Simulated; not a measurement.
# OsF6K, r2SCAN: a self-consistent calculation at fixed positions

Program: an electronic-structure code (development build), plane waves with its own PAW datasets. The cell is a slab in vacuum. It was generated, and needn't be a real material.

## Input

Lengths are in Å, energies in eV and positions fractional. Keys for the starting density, mixing and convergence are left out.

```yaml
crystal:
  lattice:
    - [5.206547, 0.0, 0.0]
    - [-0.69962, 4.940072, 0.0]
    - [0.0, 0.0, 12.469405]
  atoms:
    - { symbol: Os, position: [0.970853, 0.965076, 0.076936] }
    - { symbol: F, position: [0.682839, 0.740795, 0.085996] }
    - { symbol: F, position: [0.9675, 0.500199, 0.367614] }
    - { symbol: F, position: [0.663714, 0.930119, 0.346733] }
    - { symbol: F, position: [0.283058, 0.233926, 0.019587] }
    - { symbol: F, position: [0.845009, 0.182925, 0.141457] }
    - { symbol: F, position: [0.153102, 0.808769, 0.170738] }
    - { symbol: K, position: [0.428149, 0.367301, 0.259667] }
kpoints:
  mp_grid: { grid: [4, 4, 1], shift: [0.0, 0.5, 0.0] }
magnetization:
  spin_polarized: false
scf:
  occupations: { method: fermi_dirac, width: 0.0151 }
  lower_state_search: "off"
hamiltonian:
  pseudopotentials: { kind: paw }
  xc: r2scan
basis:
  ecutwfc: 500
```

## Result

- Free energy: -17787.6728 eV per cell, -2223.4591 eV per atom (its zero depends on the PAW datasets)
- Energy extrapolated to zero smearing: -17787.6566 eV per cell
- Valence electrons: 67
- k-points at the start of the run: 8
- Spin: not polarised

Electrons near each atom are the smooth valence density's integral over a sphere (radii in Å: Os 1.40, F 0.96, K 1.40). The spheres may overlap, only waves up to 11 Å⁻¹ are summed, and the values aren't ionic charges.

| Atom | Electrons |
|---|---|
| Os 1 | 16.82 |
| F 2 | 6.83 |
| F 3 | 6.48 |
| F 4 | 6.50 |
| F 5 | 6.65 |
| F 6 | 7.08 |
| F 7 | 6.81 |
| K 8 | 7.78 |

Long-wave Fourier components of the smooth valence density, as its integral over the cell times exp(-iG·r), in electrons:

| h k l | d, Å | Re | Im |
|---|---|---|---|
| 0 0 1 | 12.469 | 24.4 | -42.2 |
| 0 0 2 | 6.235 | 1.91 | -16.4 |
| 1 0 0 | 5.155 | 12.3 | 5.70 |
| 0 1 0 | 4.940 | 12.0 | 0.54 |
| 1 0 1 | 4.764 | 14.2 | -8.33 |
| 1 0 -1 | 4.764 | 3.56 | 3.35 |
| 0 1 1 | 4.593 | 16.4 | -5.58 |
| 0 1 -1 | 4.593 | 12.8 | 4.12 |
| 0 0 3 | 4.157 | 7.41 | -20.9 |
| 1 0 2 | 3.973 | 7.03 | -9.90 |
| 1 0 -2 | 3.973 | 7.35 | 10.5 |
| 0 1 2 | 3.872 | 10.7 | -14.2 |
| 0 1 -2 | 3.872 | 4.25 | 14.0 |
| 1 -1 0 | 3.846 | 14.9 | 2.58 |

This state isn't known to be the ground state.
